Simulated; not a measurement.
# Gd2, PBE +U: a self-consistent calculation at fixed positions

Program: an electronic-structure code (development build), plane waves with its own PAW datasets. The cell matches entry 1526591 of the Crystallography Open Database, at 0.986 times its volume per atom.

## Input

Lengths are in Å, energies in eV and positions fractional. Keys for the starting density, mixing and convergence are left out.

```yaml
crystal:
  lattice:
    - [3.82666126, 3.89126012, 0.0]
    - [3.82666126, -3.89126012, 0.0]
    - [0.0, 0.0, 11.62580401]
  atoms:
    - { symbol: Gd, position: [0.0, 0.5, 0.5] }
    - { symbol: Gd, position: [0.5, 0.0, 0.5] }
kpoints:
  mp_grid: { grid: [4, 4, 2], shift: [0.0, 0.0, 0.0] }
magnetization:
  spin_polarized: true
scf:
  occupations: { method: gaussian, width: 0.0849 }
hamiltonian:
  pseudopotentials: { kind: paw }
  xc: pbe
  hubbard: { projectors: atomic, sites: [{ species: Gd, l: f, u_eff: 2.45 }] }
basis:
  ecutwfc: 420
```

## Result

- Free energy: -18660.2148 eV per cell, -9330.1074 eV per atom (its zero depends on the PAW datasets)
- Energy extrapolated to zero smearing: -18660.1965 eV per cell
- Valence electrons: 36
- k-points at the start of the run: 14
- Spin: collinear
- Total spin moment of the cell: about 16.8 μB

Electrons near each atom are the smooth valence density's integral over a sphere (radii in Å: Gd 1.40). The spheres may overlap, only waves up to 11 Å⁻¹ are summed, and the values aren't ionic charges. The spin moments are the program's own, from other spheres that don't overlap.

| Atom | Electrons | Spin moment, μB |
|---|---|---|
| Gd 1 | 15.55 | 7.78 |
| Gd 2 | 15.55 | 7.78 |

Long-wave Fourier components of the smooth valence density, as its integral over the cell times exp(-iG·r), in electrons:

| h k l | d, Å | Re | Im |
|---|---|---|---|
| 0 0 1 | 11.626 | -34.3 | 0.00 |
| 0 0 2 | 5.813 | 30.2 | 0.00 |
| 1 -1 0 | 3.891 | -24.4 | 0.00 |
| 0 0 3 | 3.875 | -25.3 | 0.00 |
| 1 1 0 | 3.827 | -24.2 | 0.00 |
| 1 -1 1 | 3.690 | 23.8 | 0.00 |
| 1 -1 -1 | 3.690 | 23.8 | 0.00 |
| 1 1 1 | 3.635 | 23.5 | 0.00 |
| 1 1 -1 | 3.635 | 23.5 | 0.00 |
| 1 -1 2 | 3.234 | -22.0 | 0.00 |
| 1 -1 -2 | 3.234 | -22.0 | 0.00 |
| 1 1 2 | 3.196 | -21.8 | 0.00 |
| 1 1 -2 | 3.196 | -21.8 | 0.00 |
| 0 0 4 | 2.906 | 20.6 | 0.00 |

This state isn't known to be the ground state.
